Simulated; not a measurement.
# BePd, r2SCAN0: a self-consistent calculation at fixed positions

Program: an electronic-structure code (development build), plane waves with its own PAW datasets. The cell is a known structure type with other elements put in, at an estimated volume. It was generated, and needn't be a real material.

## Input

Lengths are in Å, energies in eV and positions fractional. Keys for the starting density, mixing and convergence are left out.

```yaml
crystal:
  lattice:
    - [0.0, 2.206759, 2.206759]
    - [2.206759, 0.0, 2.206759]
    - [2.206759, 2.206759, 0.0]
  atoms:
    - { symbol: Be, position: [0.0, 0.0, 0.0], spin: 0.0 }
    - { symbol: Pd, position: [0.25, 0.25, 0.25], spin: 0.7 }
  symmetry: { detect: false, time_reversal: true }
kpoints:
  mp_grid: { grid: [4, 4, 4], shift: [0, 0, 0] }
magnetization:
  spin_polarized: true
scf:
  occupations: { method: fermi_dirac }
hamiltonian:
  pseudopotentials: { kind: paw }
  xc: r2scan0
basis:
  ecutwfc: 500
```

## Result

The hybrid ran on the mesh above. Its free energy and density were then corrected to a 7×7×7 mesh, by adding the change that an r2SCAN run showed between the two meshes.

- Free energy: -7076.2702 eV per cell, -3538.1351 eV per atom (its zero depends on the PAW datasets)
- Valence electrons: 20
- k-points at the start of the run: 36
- Spin: collinear
- Total spin moment of the cell: about 0.1 μB

Electrons near each atom are the smooth valence density's integral over a sphere (radii in Å: Be 1.31, Pd 1.40). The spheres may overlap, only waves up to 11 Å⁻¹ are summed, and the values aren't ionic charges. The spin moments are the program's own, from other spheres that don't overlap.

| Atom | Electrons | Spin moment, μB |
|---|---|---|
| Be 1 | 4.64 | 0.02 |
| Pd 2 | 17.96 | -0.01 |

Long-wave Fourier components of the smooth valence density, as its integral over the cell times exp(-iG·r), in electrons:

| h k l | d, Å | Re | Im |
|---|---|---|---|
| 0 0 1 | 2.548 | 0.39 | -10.0 |
| 0 1 0 | 2.548 | 0.39 | -10.0 |
| 1 0 0 | 2.548 | 0.39 | -10.0 |
| 1 1 1 | 2.548 | 0.39 | 10.0 |
| 0 1 1 | 2.207 | -8.33 | 0.00 |
| 1 0 1 | 2.207 | -8.33 | 0.00 |
| 1 1 0 | 2.207 | -8.31 | 0.00 |
| 1 2 1 | 1.560 | 4.59 | 0.00 |
| 2 1 1 | 1.560 | 4.59 | 0.00 |
| 0 1 -1 | 1.560 | 4.59 | 0.00 |
| 1 0 -1 | 1.560 | 4.59 | 0.00 |
| 1 1 2 | 1.560 | 4.59 | 0.00 |
| 1 -1 0 | 1.560 | 4.59 | 0.00 |
| 0 1 2 | 1.331 | -0.12 | 2.96 |

This state isn't known to be the ground state.
